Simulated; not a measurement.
# BaF6Cr, r2SCAN: a self-consistent calculation at fixed positions

Program: an electronic-structure code (development build), plane waves with its own PAW datasets. The cell matches entry 1525278 of the Crystallography Open Database, at 1.009 times its volume per atom.

## Input

Lengths are in Å, energies in eV and positions fractional. Keys for the starting density, mixing and convergence are left out.

```yaml
crystal:
  lattice:
    - [3.67463901, 2.12155243, 2.38590781]
    - [-3.67463901, 2.12155243, 2.38590781]
    - [0.0, -4.24310486, 2.38590781]
  atoms:
    - { symbol: Ba, position: [0.5, 0.5, 0.5] }
    - { symbol: F, position: [0.26, 0.897, 0.26] }
    - { symbol: F, position: [0.26, 0.26, 0.897] }
    - { symbol: F, position: [0.897, 0.26, 0.26] }
    - { symbol: F, position: [0.74, 0.103, 0.74] }
    - { symbol: F, position: [0.103, 0.74, 0.74] }
    - { symbol: F, position: [0.74, 0.74, 0.103] }
    - { symbol: Cr, position: [0.0, 0.0, 0.0] }
kpoints:
  mp_grid: { grid: [4, 4, 4], shift: [0.5, 0.5, 0.5] }
magnetization:
  spin_polarized: true
scf:
  occupations: { method: fermi_dirac, width: 0.1108 }
hamiltonian:
  pseudopotentials: { kind: paw }
  xc: r2scan
basis:
  ecutwfc: 500
```

## Result

- Free energy: -14215.2390 eV per cell, -1776.9049 eV per atom (its zero depends on the PAW datasets)
- Energy extrapolated to zero smearing: -14215.2188 eV per cell
- Valence electrons: 66
- k-points at the start of the run: 32 (the crystal's symmetry wasn't imposed)
- Spin: collinear
- Total spin moment of the cell: about 2.0 μB

Electrons near each atom are the smooth valence density's integral over a sphere (radii in Å: Ba 1.40, F 0.96, Cr 1.40). The spheres may overlap, only waves up to 11 Å⁻¹ are summed, and the values aren't ionic charges. The spin moments are the program's own, from other spheres that don't overlap.

| Atom | Electrons | Spin moment, μB |
|---|---|---|
| Ba 1 | 7.29 | 0.00 |
| F 2 | 6.74 | 0.00 |
| F 3 | 6.74 | 0.00 |
| F 4 | 6.75 | 0.02 |
| F 5 | 6.74 | 0.00 |
| F 6 | 6.75 | 0.02 |
| F 7 | 6.74 | 0.00 |
| Cr 8 | 15.10 | 1.63 |

Long-wave Fourier components of the smooth valence density, as its integral over the cell times exp(-iG·r), in electrons:

| h k l | d, Å | Re | Im |
|---|---|---|---|
| 0 1 0 | 4.756 | 13.8 | 0.00 |
| 1 0 0 | 4.756 | 13.9 | 0.00 |
| 0 0 1 | 4.756 | 13.8 | 0.00 |
| 1 -1 0 | 3.675 | 11.1 | 0.00 |
| 0 1 -1 | 3.675 | 11.1 | 0.00 |
| 1 0 -1 | 3.675 | 11.1 | 0.00 |
| 0 1 1 | 3.119 | 14.1 | 0.00 |
| 1 0 1 | 3.119 | 14.2 | 0.00 |
| 1 1 0 | 3.119 | 14.2 | 0.00 |
| 1 -1 1 | 2.908 | 15.1 | 0.00 |
| 1 -1 -1 | 2.908 | 15.1 | 0.00 |
| 1 1 -1 | 2.908 | 15.1 | 0.00 |
| 1 1 1 | 2.386 | -18.9 | 0.00 |
| 0 2 0 | 2.378 | -6.47 | 0.00 |

This state isn't known to be the ground state.
